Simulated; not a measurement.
# Cu2Si2Ce2, PBE: a self-consistent calculation at fixed positions

Program: an electronic-structure code (development build), plane waves with its own PAW datasets. The cell is strained, with displaced atoms. It was generated, and needn't be a real material.

## Input

Lengths are in Å, energies in eV and positions fractional. Keys for the starting density, mixing and convergence are left out.

```yaml
crystal:
  lattice:
    - [4.235315, 0.005305, 0.095289]
    - [-2.113064, 3.44307, -0.101219]
    - [0.179647, -0.116629, 7.738649]
  atoms:
    - { symbol: Cu, position: [0.339163, 0.65607, 0.761504], spin: 1.0 }
    - { symbol: Cu, position: [0.695637, 0.320147, 0.274318], spin: -1.0 }
    - { symbol: Si, position: [0.352428, 0.642212, 0.249512], spin: 0.0 }
    - { symbol: Si, position: [0.671107, 0.350447, 0.77407], spin: 0.0 }
    - { symbol: Ce, position: [0.992301, 0.929304, 0.019765], spin: 1.0 }
    - { symbol: Ce, position: [0.00637, 0.006041, 0.52399], spin: -1.0 }
kpoints:
  mp_grid: { grid: [5, 5, 3], shift: [0.5, 0.0, 0.5] }
magnetization:
  spin_polarized: true
scf:
  occupations: { method: fermi_dirac }
hamiltonian:
  pseudopotentials: { kind: paw }
  xc: pbe
basis:
  ecutwfc: 420
```

## Result

- Free energy: -27676.1165 eV per cell, -4612.6861 eV per atom (its zero depends on the PAW datasets)
- Energy extrapolated to zero smearing: -27675.9333 eV per cell
- Valence electrons: 70
- k-points at the start of the run: 38
- Spin: collinear
- Total spin moment of the cell: about -1.1 μB

Electrons near each atom are the smooth valence density's integral over a sphere (radii in Å: Cu 1.40, Si 1.40, Ce 1.40). The spheres may overlap, only waves up to 11 Å⁻¹ are summed, and the values aren't ionic charges. The spin moments are the program's own, from other spheres that don't overlap.

| Atom | Electrons | Spin moment, μB |
|---|---|---|
| Cu 1 | 18.86 | -0.01 |
| Cu 2 | 18.83 | -0.01 |
| Si 3 | 3.55 | 0.01 |
| Si 4 | 3.61 | 0.01 |
| Ce 5 | 9.43 | -0.27 |
| Ce 6 | 9.35 | -0.53 |

Long-wave Fourier components of the smooth valence density, as its integral over the cell times exp(-iG·r), in electrons:

| h k l | d, Å | Re | Im |
|---|---|---|---|
| 0 0 1 | 7.730 | -0.89 | 0.39 |
| 0 0 2 | 3.865 | -22.3 | 4.12 |
| 1 0 0 | 3.612 | -3.49 | 1.72 |
| 1 -1 0 | 3.600 | -7.17 | 1.03 |
| 0 1 0 | 3.445 | -6.38 | 1.06 |
| 1 -1 1 | 3.334 | -21.2 | 4.81 |
| 1 0 1 | 3.301 | 24.7 | -5.14 |
| 1 0 -1 | 3.244 | -24.4 | 0.22 |
| 1 -1 -1 | 3.197 | 22.5 | -3.86 |
| 0 1 -1 | 3.183 | 23.1 | 6.90 |
| 0 1 1 | 3.111 | -23.5 | 3.29 |
| 1 -1 2 | 2.710 | 23.4 | -10.5 |
| 1 0 2 | 2.670 | 16.8 | -5.29 |
| 0 1 -2 | 2.612 | 17.5 | 6.58 |

This state isn't known to be the ground state. An open f shell has many self-consistent states, and a run often ends in a higher one.
